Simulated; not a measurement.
# Ag3Sn3La3, r2SCAN: a self-consistent calculation at fixed positions

Program: an electronic-structure code (development build), plane waves with its own PAW datasets. The cell is a known structure type with other elements put in, at an estimated volume. It was generated, and needn't be a real material.

## Input

Lengths are in Å, energies in eV and positions fractional. Keys for the starting density, mixing and convergence are left out.

```yaml
crystal:
  lattice:
    - [2.475899, 4.28838, 0.0]
    - [-2.475899, 4.28838, 0.0]
    - [0.0, 0.0, 11.235582]
  atoms:
    - { symbol: Ag, position: [0.3333, 0.3334, 0.1849] }
    - { symbol: Ag, position: [0.3334, 0.3333, 0.8151] }
    - { symbol: Sn, position: [0.3333, 0.3334, 0.5] }
    - { symbol: La, position: [0.0, 0.0, 0.33333] }
    - { symbol: La, position: [0.0, 0.0, 0.66667] }
    - { symbol: La, position: [0.0, 0.0, 0.0] }
    - { symbol: Ag, position: [0.6667, 0.6666, 0.5] }
    - { symbol: Sn, position: [0.6667, 0.6666, 0.14605] }
    - { symbol: Sn, position: [0.6666, 0.6667, 0.85395] }
kpoints:
  mp_grid: { grid: [4, 4, 2], shift: [0.0, 0.0, 0.5] }
magnetization:
  spin_polarized: false
scf:
  occupations: { method: gaussian, width: 0.1012 }
  lower_state_search: "off"
hamiltonian:
  pseudopotentials: { kind: paw }
  xc: r2scan
basis:
  ecutwfc: 500
```

## Result

- Free energy: -59727.4568 eV per cell, -6636.3841 eV per atom (its zero depends on the PAW datasets)
- Energy extrapolated to zero smearing: -59727.4349 eV per cell
- Valence electrons: 132
- k-points at the start of the run: 16
- Spin: not polarised

Electrons near each atom are the smooth valence density's integral over a sphere (radii in Å: Ag 1.40, Sn 1.40, La 1.40). The spheres may overlap, only waves up to 11 Å⁻¹ are summed, and the values aren't ionic charges.

| Atom | Electrons |
|---|---|
| Ag 1 | 18.09 |
| Ag 2 | 18.09 |
| Sn 3 | 12.34 |
| La 4 | 8.16 |
| La 5 | 8.16 |
| La 6 | 8.20 |
| Ag 7 | 18.10 |
| Sn 8 | 12.34 |
| Sn 9 | 12.34 |

Long-wave Fourier components of the smooth valence density, as the integral over the cell of the density times exp(-iG·r), in electrons:

| h k l | d, Å | Re | Im |
|---|---|---|---|
| 0 0 1 | 11.236 | -0.91 | 0.00 |
| 0 0 2 | 5.618 | -0.56 | 0.00 |
| 0 1 0 | 4.288 | -19.8 | -4.26 |
| 1 0 0 | 4.288 | -19.8 | -4.26 |
| 1 1 0 | 4.288 | -19.8 | 4.26 |
| 0 1 1 | 4.006 | 0.48 | -3.83 |
| 0 1 -1 | 4.006 | 0.47 | -3.86 |
| 1 0 1 | 4.006 | 0.46 | -3.86 |
| 1 0 -1 | 4.006 | 0.46 | -3.84 |
| 1 1 1 | 4.006 | 0.47 | 3.85 |
| 1 1 -1 | 4.006 | 0.47 | 3.85 |
| 0 0 3 | 3.745 | -53.2 | 0.00 |
| 0 1 2 | 3.409 | 0.38 | 16.3 |
| 0 1 -2 | 3.409 | 0.38 | 16.2 |

This state isn't known to be the ground state.
